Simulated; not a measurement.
# Mn2As2, r2SCAN: a self-consistent calculation at fixed positions

Program: an electronic-structure code (development build), plane waves with its own PAW datasets. The cell is a known structure type with other elements put in, at an estimated volume. It was generated, and needn't be a real material.

## Input

Lengths are in Å, energies in eV and positions fractional. Keys for the starting density, mixing and convergence are left out.

```yaml
crystal:
  lattice:
    - [2.85882454, 2.85882454, 0.0]
    - [-2.85882454, 2.85882454, 0.0]
    - [0.0, 0.0, 5.71764909]
  atoms:
    - { symbol: Mn, position: [0.0, 0.0, 0.0], spin: 4.0 }
    - { symbol: Mn, position: [0.5, 0.5, 0.5], spin: 4.0 }
    - { symbol: As, position: [0.5, 0.0, 0.25] }
    - { symbol: As, position: [0.0, 0.5, 0.75] }
kpoints:
  mp_grid: { grid: [5, 5, 3], shift: [0.5, 0.5, 0.5] }
magnetization:
  spin_polarized: true
scf:
  occupations: { method: gaussian, width: 0.0383 }
hamiltonian:
  pseudopotentials: { kind: paw }
  xc: r2scan
basis:
  ecutwfc: 500
```

## Result

- Free energy: -17537.8545 eV per cell, -4384.4636 eV per atom (its zero depends on the PAW datasets)
- Energy extrapolated to zero smearing: -17537.8540 eV per cell
- Valence electrons: 60
- k-points at the start of the run: 12
- Spin: collinear
- Total spin moment of the cell: about 8.0 μB

Electrons near each atom are the smooth valence density's integral over a sphere (radii in Å: Mn 1.40, As 1.40). The spheres may overlap, only waves up to 11 Å⁻¹ are summed, and the values aren't ionic charges. The spin moments are the program's own, from other spheres that don't overlap.

| Atom | Electrons | Spin moment, μB |
|---|---|---|
| Mn 1 | 14.14 | 3.93 |
| Mn 2 | 14.14 | 3.93 |
| As 3 | 14.24 | -0.22 |
| As 4 | 14.24 | -0.22 |

Long-wave Fourier components of the smooth valence density, as its integral over the cell times exp(-iG·r), in electrons:

| h k l | d, Å | Re | Im |
|---|---|---|---|
| 0 1 1 | 3.301 | 21.7 | -21.4 |
| 0 1 -1 | 3.301 | 21.7 | 21.4 |
| 1 0 1 | 3.301 | 21.7 | 21.4 |
| 1 0 -1 | 3.301 | 21.7 | -21.4 |
| 0 0 2 | 2.859 | 0.52 | 0.00 |
| 1 1 0 | 2.859 | 0.52 | 0.00 |
| 1 -1 0 | 2.859 | 0.52 | 0.00 |
| 1 1 2 | 2.022 | 29.7 | 0.00 |
| 1 1 -2 | 2.022 | 29.7 | 0.00 |
| 1 -1 2 | 2.022 | 29.7 | 0.00 |
| 1 -1 -2 | 2.022 | 29.7 | 0.00 |
| 0 2 0 | 2.022 | 29.7 | 0.00 |
| 2 0 0 | 2.022 | 29.7 | 0.00 |
| 0 1 3 | 1.724 | 12.7 | 12.0 |

This state isn't known to be the ground state.
